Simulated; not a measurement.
# Au12I12, r2SCAN: a self-consistent calculation at fixed positions

Program: an electronic-structure code (development build), plane waves with its own PAW datasets. The cell is a slab in vacuum. It was generated, and needn't be a real material.

## Input

Lengths are in Å, energies in eV and positions fractional. Keys for the starting density, mixing and convergence are left out.

```yaml
crystal:
  lattice:
    - [4.372801, 0.0, 0.0]
    - [-0.004692, -13.934114, 0.0]
    - [0.0, 0.0, 29.38388262]
  atoms:
    - { symbol: Au, position: [0.959221, 0.007297, 0.37060123] }
    - { symbol: Au, position: [0.987678, 0.984098, 0.51662397] }
    - { symbol: Au, position: [0.022991, 0.99254, 0.66499831] }
    - { symbol: Au, position: [0.526064, 0.496145, 0.36987081] }
    - { symbol: Au, position: [0.465331, 0.524166, 0.52219364] }
    - { symbol: Au, position: [0.506205, 0.495945, 0.66453593] }
    - { symbol: Au, position: [0.49764, 0.008089, 0.28981678] }
    - { symbol: Au, position: [0.50057, 0.99716, 0.44130635] }
    - { symbol: Au, position: [0.526425, 0.004832, 0.58756959] }
    - { symbol: Au, position: [0.954894, 0.502634, 0.28927423] }
    - { symbol: Au, position: [0.981415, 0.488569, 0.44404016] }
    - { symbol: Au, position: [0.042504, 0.513592, 0.59919074] }
    - { symbol: I, position: [0.274781, 0.147968, 0.40162552] }
    - { symbol: I, position: [0.262481, 0.144788, 0.55063877] }
    - { symbol: I, position: [0.260939, 0.162282, 0.7045018] }
    - { symbol: I, position: [0.276629, 0.651077, 0.40261912] }
    - { symbol: I, position: [0.284135, 0.671996, 0.55594607] }
    - { symbol: I, position: [0.271307, 0.665688, 0.71072577] }
    - { symbol: I, position: [0.761366, 0.350761, 0.32768533] }
    - { symbol: I, position: [0.730391, 0.336334, 0.4838206] }
    - { symbol: I, position: [0.721266, 0.33723, 0.62349791] }
    - { symbol: I, position: [0.740775, 0.853703, 0.32440896] }
    - { symbol: I, position: [0.772682, 0.842545, 0.47890524] }
    - { symbol: I, position: [0.755788, 0.825691, 0.63388171] }
kpoints:
  mp_grid: { grid: [4, 2, 1], shift: [0.0, 0.5, 0.0] }
magnetization:
  spin_polarized: false
scf:
  occupations: { method: gaussian, width: 0.0115 }
  lower_state_search: "off"
hamiltonian:
  pseudopotentials: { kind: paw }
  xc: r2scan
efield:
  axis: 3
  dipole_correction: true
  amplitude: -0.058
basis:
  ecutwfc: 500
```

## Result

- Free energy: -248292.8274 eV per cell, -10345.5345 eV per atom (its zero depends on the PAW datasets)
- Energy extrapolated to zero smearing: -248292.8269 eV per cell
- Valence electrons: 432
- k-points at the start of the run: 4
- Spin: not polarised

Electrons near each atom are the smooth valence density's integral over a sphere (radii in Å: Au 1.40, I 1.40). The spheres may overlap, only waves up to 11 Å⁻¹ are summed, and the values aren't ionic charges.

| Atom | Electrons |
|---|---|
| Au 1 | 17.81 |
| Au 2 | 17.89 |
| Au 3 | 17.65 |
| Au 4 | 17.83 |
| Au 5 | 17.82 |
| Au 6 | 17.68 |
| Au 7 | 17.67 |
| Au 8 | 17.81 |
| Au 9 | 17.77 |
| Au 10 | 17.71 |
| Au 11 | 17.71 |
| Au 12 | 17.70 |
| I 13 | 15.13 |
| I 14 | 15.12 |
| I 15 | 14.97 |
| I 16 | 15.07 |
| I 17 | 15.16 |
| I 18 | 14.97 |
| I 19 | 15.13 |
| I 20 | 15.04 |
| I 21 | 15.01 |
| I 22 | 15.07 |
| I 23 | 15.17 |
| I 24 | 14.99 |

Long-wave Fourier components of the smooth valence density, as its integral over the cell times exp(-iG·r), in electrons:

| h k l | d, Å | Re | Im |
|---|---|---|---|
| 0 0 1 | 29.384 | -300 | -4.64 |
| 0 0 2 | 14.692 | 45.6 | -0.86 |
| 0 1 0 | 13.934 | 2.84 | 5.10 |
| 0 1 1 | 12.590 | -8.52 | -6.04 |
| 0 1 -1 | 12.590 | 2.15 | -1.21 |
| 0 1 2 | 10.110 | 9.25 | 4.78 |
| 0 1 -2 | 10.110 | -1.70 | -1.33 |
| 0 0 3 | 9.795 | 84.6 | 8.98 |
| 0 1 3 | 8.013 | -6.61 | -4.56 |
| 0 1 -3 | 8.013 | -2.18 | -0.23 |
| 0 0 4 | 7.346 | -38.5 | -6.29 |
| 0 2 0 | 6.967 | 132 | -3.88 |
| 0 2 1 | 6.779 | -64.7 | -32.7 |
| 0 2 -1 | 6.779 | -119 | 32.6 |

This state isn't known to be the ground state.
